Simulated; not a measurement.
# FeO3Ba, r2SCAN with spin-orbit coupling: a self-consistent calculation at fixed positions

Program: an electronic-structure code (development build), plane waves with its own PAW datasets. The cell matches entry 4124844 of the Crystallography Open Database, at 1.025 times its volume per atom.

## Input

Lengths are in Å, energies in eV and positions fractional. Keys for the starting density, mixing and convergence are left out.

```yaml
crystal:
  lattice:
    - [4.053728, 0.0, 0.0]
    - [0.0, 4.053728, 0.0]
    - [0.0, 0.0, 4.053728]
  atoms:
    - { symbol: Fe, position: [0.5, 0.5, 0.5] }
    - { symbol: O, position: [0.5, 0.5, 0.0] }
    - { symbol: O, position: [0.0, 0.5, 0.5] }
    - { symbol: O, position: [0.5, 0.0, 0.5] }
    - { symbol: Ba, position: [0.0, 0.0, 0.0] }
kpoints:
  mp_grid: { grid: [5, 5, 5], shift: [0.0, 0.0, 0.0] }
magnetization:
  noncollinear: true
  spin_orbit: true
scf:
  occupations: { method: fermi_dirac, width: 0.0132 }
hamiltonian:
  pseudopotentials: { kind: paw_fr }
  xc: r2scan
basis:
  ecutwfc: 500
```

## Result

- Free energy: -12142.1140 eV per cell, -2428.4228 eV per atom (its zero depends on the PAW datasets)
- Energy extrapolated to zero smearing: -12142.1099 eV per cell
- Valence electrons: 44
- k-points at the start of the run: 10
- Spin: spinor wavefunctions, with every site's spin moment under 0.01 μB

Electrons near each atom are the smooth valence density's integral over a sphere (radii in Å: Fe 1.40, O 0.95, Ba 1.40). The spheres may overlap, only waves up to 11 Å⁻¹ are summed, and the values aren't ionic charges.

| Atom | Electrons |
|---|---|
| Fe 1 | 15.86 |
| O 2 | 5.60 |
| O 3 | 5.60 |
| O 4 | 5.60 |
| Ba 5 | 7.39 |

Long-wave Fourier components of the smooth valence density, as its integral over the cell times exp(-iG·r), in electrons:

| h k l | d, Å | Re | Im |
|---|---|---|---|
| 0 0 1 | 4.054 | -12.7 | 0.00 |
| 0 1 0 | 4.054 | -12.7 | 0.00 |
| 1 0 0 | 4.054 | -12.7 | 0.00 |
| 0 1 1 | 2.866 | 9.69 | 0.00 |
| 0 1 -1 | 2.866 | 9.69 | 0.00 |
| 1 0 1 | 2.866 | 9.69 | 0.00 |
| 1 0 -1 | 2.866 | 9.69 | 0.00 |
| 1 1 0 | 2.866 | 9.69 | 0.00 |
| 1 -1 0 | 2.866 | 9.69 | 0.00 |
| 1 1 1 | 2.340 | 3.23 | 0.00 |
| 1 1 -1 | 2.340 | 3.23 | 0.00 |
| 1 -1 1 | 2.340 | 3.23 | 0.00 |
| 1 -1 -1 | 2.340 | 3.23 | 0.00 |
| 0 0 2 | 2.027 | 18.6 | 0.00 |

A later search on this cell and these settings reached a state 430 meV per atom lower, so the state above isn't the ground state.
